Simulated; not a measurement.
# Be, HSE06: a self-consistent calculation at fixed positions

Program: an electronic-structure code (development build), plane waves with its own PAW datasets. The cell is a known structure type with other elements put in, at an estimated volume. It was generated, and needn't be a real material.

## Input

Lengths are in Å, energies in eV and positions fractional. Keys for the starting density, mixing and convergence are left out.

```yaml
crystal:
  lattice:
    - [-1.282834, 1.282834, 1.282834]
    - [1.282834, -1.282834, 1.282834]
    - [1.282834, 1.282834, -1.282834]
  atoms:
    - { symbol: Be, position: [0.0, 0.0, 0.0] }
kpoints:
  mp_grid: { grid: [6, 6, 6], shift: [0, 0, 0] }
magnetization:
  spin_polarized: false
scf:
  occupations: { method: methfessel_paxton, width: 0.1224 }
hamiltonian:
  pseudopotentials: { kind: paw }
  xc: hse06
basis:
  ecutwfc: 420
```

## Result

The hybrid ran on the mesh above. Its free energy and density were then corrected to a 10×10×10 mesh, by adding the change that a PBE run showed between the two meshes.

- Free energy: -92.7378 eV per cell, -92.7378 eV per atom (its zero depends on the PAW datasets)
- Valence electrons: 2
- k-points at the start of the run: 16
- Spin: not polarised

Electrons near each atom are the smooth valence density's integral over a sphere (radii in Å: Be 1.31). The spheres may overlap, only waves up to 11 Å⁻¹ are summed, and the values aren't ionic charges.

| Atom | Electrons |
|---|---|
| Be 1 | 2.23 |

Long-wave Fourier components of the smooth valence density, as its integral over the cell times exp(-iG·r), in electrons:

| h k l | d, Å | Re | Im |
|---|---|---|---|
| 0 0 1 | 1.814 | -0.03 | 0.00 |
| 0 1 0 | 1.814 | -0.03 | 0.00 |
| 0 1 -1 | 1.814 | -0.03 | 0.00 |
| 1 0 0 | 1.814 | -0.03 | 0.00 |
| 1 0 -1 | 1.814 | -0.03 | 0.00 |
| 1 -1 0 | 1.814 | -0.03 | 0.00 |
| 1 1 -1 | 1.283 | -0.04 | 0.00 |
| 1 -1 1 | 1.283 | -0.04 | 0.00 |
| 1 -1 -1 | 1.283 | -0.04 | 0.00 |
| 0 2 -1 | 1.047 | -0.02 | 0.00 |
| 1 1 0 | 1.047 | -0.02 | 0.00 |
| 1 1 -2 | 1.047 | -0.02 | 0.00 |
| 2 0 -1 | 1.047 | -0.02 | 0.00 |
| 0 1 1 | 1.047 | -0.02 | 0.00 |

This state isn't known to be the ground state.
